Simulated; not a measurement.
# RhMn, r2SCAN: a self-consistent calculation at fixed positions

Program: an electronic-structure code (development build), plane waves with its own PAW datasets. The cell is strained, with displaced atoms. It was generated, and needn't be a real material.

## Input

Lengths are in Å, energies in eV and positions fractional. Keys for the starting density, mixing and convergence are left out.

```yaml
crystal:
  lattice:
    - [3.108132, -0.008289, -0.063761]
    - [-0.008289, 3.182935, 0.029221]
    - [-0.063761, 0.029221, 3.130066]
  atoms:
    - { symbol: Rh, position: [0.542077, 0.503129, 0.503924] }
    - { symbol: Mn, position: [0.037762, 0.981065, 0.014006] }
kpoints:
  mp_grid: { grid: [6, 6, 6], shift: [0.5, 0.5, 0.5] }
magnetization:
  spin_polarized: false
scf:
  occupations: { method: gaussian, width: 0.0515 }
  lower_state_search: "off"
hamiltonian:
  pseudopotentials: { kind: paw }
  xc: r2scan
basis:
  ecutwfc: 500
```

## Result

- Free energy: -10317.1423 eV per cell, -5158.5712 eV per atom (its zero depends on the PAW datasets)
- Energy extrapolated to zero smearing: -10317.1387 eV per cell
- Valence electrons: 32
- k-points at the start of the run: 108
- Spin: not polarised

Electrons near each atom are the smooth valence density's integral over a sphere (radii in Å: Rh 1.40, Mn 1.40). The spheres may overlap, only waves up to 11 Å⁻¹ are summed, and the values aren't ionic charges.

| Atom | Electrons |
|---|---|
| Rh 1 | 16.11 |
| Mn 2 | 14.29 |

Long-wave Fourier components of the smooth valence density, as its integral over the cell times exp(-iG·r), in electrons:

| h k l | d, Å | Re | Im |
|---|---|---|---|
| 0 1 0 | 3.183 | -0.55 | 1.51 |
| 0 0 1 | 3.128 | -0.48 | -0.67 |
| 1 0 0 | 3.106 | -0.35 | 0.39 |
| 0 1 1 | 2.252 | 16.2 | -0.09 |
| 1 0 -1 | 2.250 | 15.8 | -3.10 |
| 1 -1 0 | 2.228 | 15.2 | -4.75 |
| 1 1 0 | 2.218 | 15.5 | -3.12 |
| 0 1 -1 | 2.211 | 15.7 | 1.72 |
| 1 0 1 | 2.160 | 14.7 | -4.68 |
| 1 -1 -1 | 1.852 | 0.94 | -0.55 |
| 1 1 -1 | 1.823 | 1.27 | 1.25 |
| 1 1 1 | 1.795 | 1.24 | 0.31 |
| 1 -1 1 | 1.780 | 0.70 | -1.38 |
| 0 2 0 | 1.591 | 9.83 | 1.16 |

This state isn't known to be the ground state.
